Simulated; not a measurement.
# Rb2MoNaF6, a composed functional: a self-consistent calculation at fixed positions

Program: an electronic-structure code (development build), plane waves with its own PAW datasets. The cell is strained, with displaced atoms. It was generated, and needn't be a real material.

## Input

Lengths are in Å, energies in eV and positions fractional. Keys for the starting density, mixing and convergence are left out.

```yaml
crystal:
  lattice:
    - [-0.018403, 4.420664, 4.256678]
    - [4.298773, -0.003925, 4.2422]
    - [4.310266, 4.417679, -0.015417]
  atoms:
    - { symbol: Rb, position: [0.22637, 0.263605, 0.237146] }
    - { symbol: Rb, position: [0.793422, 0.748026, 0.762358] }
    - { symbol: Mo, position: [0.021183, 0.949086, 0.99593] }
    - { symbol: Na, position: [0.542894, 0.50031, 0.486949] }
    - { symbol: F, position: [0.792248, 0.221062, 0.23677] }
    - { symbol: F, position: [0.237719, 0.740125, 0.267852] }
    - { symbol: F, position: [0.257396, 0.755894, 0.735769] }
    - { symbol: F, position: [0.779896, 0.237818, 0.740994] }
    - { symbol: F, position: [0.267471, 0.199205, 0.741936] }
    - { symbol: F, position: [0.731385, 0.754323, 0.247744] }
kpoints:
  mp_grid: { grid: [2, 2, 2], shift: [0, 0, 0] }
magnetization:
  spin_polarized: false
scf:
  occupations: { method: fermi_dirac }
hamiltonian:
  pseudopotentials: { kind: paw }
  xc: { exchange: pbesol, correlation: pbesol, exx: { coeff: 0.101 } }
basis:
  ecutwfc: 420
```

## Result

The hybrid ran on the mesh above. Its free energy and density were then corrected to a 4×4×4 mesh, by adding the change that a PBEsol run showed between the two meshes.

- Free energy: -17644.2965 eV per cell, -1764.4297 eV per atom (its zero depends on the PAW datasets)
- Valence electrons: 83
- k-points at the start of the run: 8
- Spin: not polarised

Electrons near each atom are the smooth valence density's integral over a sphere (radii in Å: Rb 1.40, Mo 1.40, Na 1.40, F 0.96). The spheres may overlap, only waves up to 11 Å⁻¹ are summed, and the values aren't ionic charges.

| Atom | Electrons |
|---|---|
| Rb 1 | 7.46 |
| Rb 2 | 7.47 |
| Mo 3 | 12.53 |
| Na 4 | 8.78 |
| F 5 | 6.68 |
| F 6 | 6.69 |
| F 7 | 6.73 |
| F 8 | 6.69 |
| F 9 | 6.69 |
| F 10 | 6.74 |

Long-wave Fourier components of the smooth valence density, as its integral over the cell times exp(-iG·r), in electrons:

| h k l | d, Å | Re | Im |
|---|---|---|---|
| 1 0 0 | 5.013 | 7.58 | 0.19 |
| 0 0 1 | 5.008 | 2.66 | -0.39 |
| 0 1 0 | 4.990 | 5.52 | 3.76 |
| 1 1 1 | 4.984 | 1.26 | 4.11 |
| 1 0 1 | 4.421 | 18.4 | -1.15 |
| 0 1 1 | 4.314 | 17.6 | 5.20 |
| 1 1 0 | 4.257 | 18.1 | -1.76 |
| 1 -1 0 | 3.090 | 10.8 | -3.11 |
| 1 1 2 | 3.085 | 11.0 | 2.20 |
| 0 1 -1 | 3.067 | 11.6 | -1.13 |
| 2 1 1 | 3.066 | 10.4 | -6.61 |
| 1 0 -1 | 3.041 | 11.7 | -1.44 |
| 1 2 1 | 3.019 | 11.2 | -2.17 |
| 2 0 1 | 2.653 | -4.40 | 1.32 |

This state isn't known to be the ground state.
